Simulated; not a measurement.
# Mg2Tl2, PBE: a self-consistent calculation at fixed positions

Program: an electronic-structure code (development build), plane waves with its own PAW datasets. The cell is a slab in vacuum. It was generated, and needn't be a real material.

## Input

Lengths are in Å, energies in eV and positions fractional. Keys for the starting density, mixing and convergence are left out.

```yaml
crystal:
  lattice:
    - [4.912685, 0.0, 0.0]
    - [0.089316, -3.601582, 0.0]
    - [0.0, 0.0, 13.049478]
  atoms:
    - { symbol: Mg, position: [0.72021, 0.477663, 0.080357] }
    - { symbol: Mg, position: [0.22053, 0.520452, 0.27172] }
    - { symbol: Tl, position: [0.260549, 0.034284, 0.080061] }
    - { symbol: Tl, position: [0.657888, 0.952036, 0.280448] }
kpoints:
  mp_grid: { grid: [4, 5, 1], shift: [0.5, 0.5, 0.0] }
magnetization:
  spin_polarized: false
scf:
  occupations: { method: fermi_dirac }
  lower_state_search: "off"
hamiltonian:
  pseudopotentials: { kind: paw }
  xc: pbe
basis:
  ecutwfc: 420
```

## Result

- Free energy: -26734.7872 eV per cell, -6683.6968 eV per atom (its zero depends on the PAW datasets)
- Energy extrapolated to zero smearing: -26734.7525 eV per cell
- Valence electrons: 46
- k-points at the start of the run: 10
- Spin: not polarised

Electrons near each atom are the smooth valence density's integral over a sphere (radii in Å: Mg 1.40, Tl 1.40). The spheres may overlap, only waves up to 11 Å⁻¹ are summed, and the values aren't ionic charges.

| Atom | Electrons |
|---|---|
| Mg 1 | 8.82 |
| Mg 2 | 8.86 |
| Tl 3 | 11.35 |
| Tl 4 | 11.35 |

Long-wave Fourier components of the smooth valence density, as its integral over the cell times exp(-iG·r), in electrons:

| h k l | d, Å | Re | Im |
|---|---|---|---|
| 0 0 1 | 13.050 | 15.8 | -32.6 |
| 0 0 2 | 6.525 | -8.29 | -10.5 |
| 1 0 0 | 4.911 | -6.21 | -1.64 |
| 1 0 1 | 4.596 | -1.89 | 2.90 |
| 1 0 -1 | 4.596 | -0.31 | -6.65 |
| 0 0 3 | 4.350 | 9.26 | -2.12 |
| 1 0 2 | 3.924 | 0.44 | 0.34 |
| 1 0 -2 | 3.924 | 3.51 | -0.29 |
| 0 1 0 | 3.602 | 0.96 | 0.60 |
| 0 1 1 | 3.472 | 1.89 | -3.35 |
| 0 1 -1 | 3.472 | -2.04 | -2.70 |
| 0 0 4 | 3.262 | 5.29 | -22.4 |
| 1 0 3 | 3.256 | -0.70 | 0.13 |
| 1 0 -3 | 3.256 | -2.92 | 0.81 |

This state isn't known to be the ground state.
